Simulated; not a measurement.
# Ir4Sb4S4, LDA: a self-consistent calculation at fixed positions

Program: an electronic-structure code (development build), plane waves with its own PAW datasets. The cell is disordered. It was generated, and needn't be a real material.

## Input

Lengths are in Å, energies in eV and positions fractional. Keys for the starting density, mixing and convergence are left out.

```yaml
crystal:
  lattice:
    - [6.216772, 0.287082, -0.594005]
    - [-0.568633, 5.899552, -0.338779]
    - [-0.272356, 1.167262, 6.574591]
  atoms:
    - { symbol: Ir, position: [0.242765, 0.001642, 0.474823] }
    - { symbol: Ir, position: [0.253566, 0.961643, 0.048105] }
    - { symbol: Ir, position: [0.306055, 0.51223, 0.523235] }
    - { symbol: Ir, position: [0.824036, 0.561461, 0.219642] }
    - { symbol: Sb, position: [0.851777, 0.058415, 0.192474] }
    - { symbol: Sb, position: [0.578153, 0.344632, 0.896612] }
    - { symbol: Sb, position: [0.6666, 0.222286, 0.517549] }
    - { symbol: Sb, position: [0.229379, 0.467706, 0.09318] }
    - { symbol: S, position: [0.652927, 0.784221, 0.478554] }
    - { symbol: S, position: [0.477688, 0.783813, 0.795652] }
    - { symbol: S, position: [0.865201, 0.834101, 0.872971] }
    - { symbol: S, position: [0.055232, 0.220303, 0.73052] }
kpoints:
  mp_grid: { grid: [3, 3, 3], shift: [0.0, 0.0, 0.5] }
magnetization:
  spin_polarized: false
scf:
  occupations: { method: fermi_dirac }
  lower_state_search: "off"
hamiltonian:
  pseudopotentials: { kind: paw }
  xc: lda
basis:
  ecutwfc: 420
```

## Result

- Free energy: -75467.0470 eV per cell, -6288.9206 eV per atom (its zero depends on the PAW datasets)
- Energy extrapolated to zero smearing: -75466.8997 eV per cell
- Valence electrons: 152
- k-points at the start of the run: 14
- Spin: not polarised

Electrons near each atom are the smooth valence density's integral over a sphere (radii in Å: Ir 1.40, Sb 1.40, S 1.32). The spheres may overlap, only waves up to 11 Å⁻¹ are summed, and the values aren't ionic charges.

| Atom | Electrons |
|---|---|
| Ir 1 | 15.64 |
| Ir 2 | 15.70 |
| Ir 3 | 15.69 |
| Ir 4 | 15.74 |
| Sb 5 | 13.13 |
| Sb 6 | 13.13 |
| Sb 7 | 13.13 |
| Sb 8 | 13.00 |
| S 9 | 5.23 |
| S 10 | 5.28 |
| S 11 | 5.20 |
| S 12 | 5.18 |

Long-wave Fourier components of the smooth valence density, as its integral over the cell times exp(-iG·r), in electrons:

| h k l | d, Å | Re | Im |
|---|---|---|---|
| 0 0 1 | 6.584 | -0.27 | -17.0 |
| 1 0 0 | 6.199 | -6.31 | -10.3 |
| 0 1 0 | 5.890 | 0.48 | -11.3 |
| 1 0 -1 | 4.815 | 3.23 | 20.8 |
| 0 1 1 | 4.669 | 3.77 | 3.29 |
| 1 -1 0 | 4.334 | 1.51 | -9.78 |
| 1 0 1 | 4.262 | 13.7 | -15.7 |
| 1 1 0 | 4.209 | 17.2 | 1.15 |
| 0 1 -1 | 4.155 | -7.42 | 3.71 |
| 1 -1 -1 | 3.943 | 7.14 | -9.70 |
| 1 1 1 | 3.548 | -6.02 | 6.15 |
| 1 1 -1 | 3.545 | 1.24 | -8.60 |
| 1 -1 1 | 3.365 | 2.75 | -5.77 |
| 0 0 2 | 3.292 | 25.3 | -13.2 |

This state isn't known to be the ground state.
